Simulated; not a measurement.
# Si4Lu2Pt4, PBE: a self-consistent calculation at fixed positions

Program: an electronic-structure code (development build), plane waves with its own PAW datasets. The cell is a slab in vacuum. It was generated, and needn't be a real material.

## Input

Lengths are in Å, energies in eV and positions fractional. Keys for the starting density, mixing and convergence are left out.

```yaml
crystal:
  lattice:
    - [4.169396, 0.0, 0.0]
    - [2.085201, -5.473281, 0.0]
    - [0.0, 0.0, 16.773163]
  atoms:
    - { symbol: Si, position: [0.207012, 0.514866, 0.208809] }
    - { symbol: Si, position: [0.113587, 0.78871, 0.441188] }
    - { symbol: Si, position: [0.618156, 0.721872, 0.0182] }
    - { symbol: Si, position: [0.484707, 0.092936, 0.24224] }
    - { symbol: Lu, position: [0.842485, 0.103419, 0.106531] }
    - { symbol: Lu, position: [0.731226, 0.46958, 0.341437] }
    - { symbol: Pt, position: [0.706106, 0.71523, 0.178722] }
    - { symbol: Pt, position: [0.506757, 0.001188, 0.405728] }
    - { symbol: Pt, position: [0.243459, 0.651178, 0.054471] }
    - { symbol: Pt, position: [0.01189, 0.889003, 0.303899] }
kpoints:
  mp_grid: { grid: [5, 4, 1], shift: [0.5, 0.5, 0.0] }
magnetization:
  spin_polarized: false
scf:
  occupations: { method: fermi_dirac }
  lower_state_search: "off"
hamiltonian:
  pseudopotentials: { kind: paw }
  xc: pbe
basis:
  ecutwfc: 420
```

## Result

- Free energy: -82100.3854 eV per cell, -8210.0385 eV per atom (its zero depends on the PAW datasets)
- Energy extrapolated to zero smearing: -82100.2845 eV per cell
- Valence electrons: 138
- k-points at the start of the run: 10
- Spin: not polarised

Electrons near each atom are the smooth valence density's integral over a sphere (radii in Å: Si 1.40, Lu 1.40, Pt 1.40). The spheres may overlap, only waves up to 11 Å⁻¹ are summed, and the values aren't ionic charges.

| Atom | Electrons |
|---|---|
| Si 1 | 4.09 |
| Si 2 | 3.37 |
| Si 3 | 4.73 |
| Si 4 | 3.76 |
| Lu 5 | 22.82 |
| Lu 6 | 22.71 |
| Pt 7 | 17.42 |
| Pt 8 | 16.99 |
| Pt 9 | 17.46 |
| Pt 10 | 17.24 |

Long-wave Fourier components of the smooth valence density, as its integral over the cell times exp(-iG·r), in electrons:

| h k l | d, Å | Re | Im |
|---|---|---|---|
| 0 0 1 | 16.773 | 11.1 | -93.7 |
| 0 0 2 | 8.387 | -9.00 | 0.41 |
| 0 0 3 | 5.591 | 20.5 | -38.3 |
| 0 1 0 | 5.473 | 10.5 | 24.0 |
| 0 1 1 | 5.203 | 12.1 | 0.87 |
| 0 1 -1 | 5.203 | -17.8 | 13.2 |
| 0 1 2 | 4.583 | 7.53 | -8.41 |
| 0 1 -2 | 4.583 | 1.52 | 2.09 |
| 0 0 4 | 4.193 | -33.2 | -24.5 |
| 0 1 3 | 3.911 | -21.0 | -10.4 |
| 0 1 -3 | 3.911 | -8.71 | 15.7 |
| 1 1 0 | 3.897 | 19.1 | 0.56 |
| 1 0 0 | 3.896 | 3.85 | 32.6 |
| 1 1 1 | 3.795 | 16.7 | 4.40 |

This state isn't known to be the ground state.
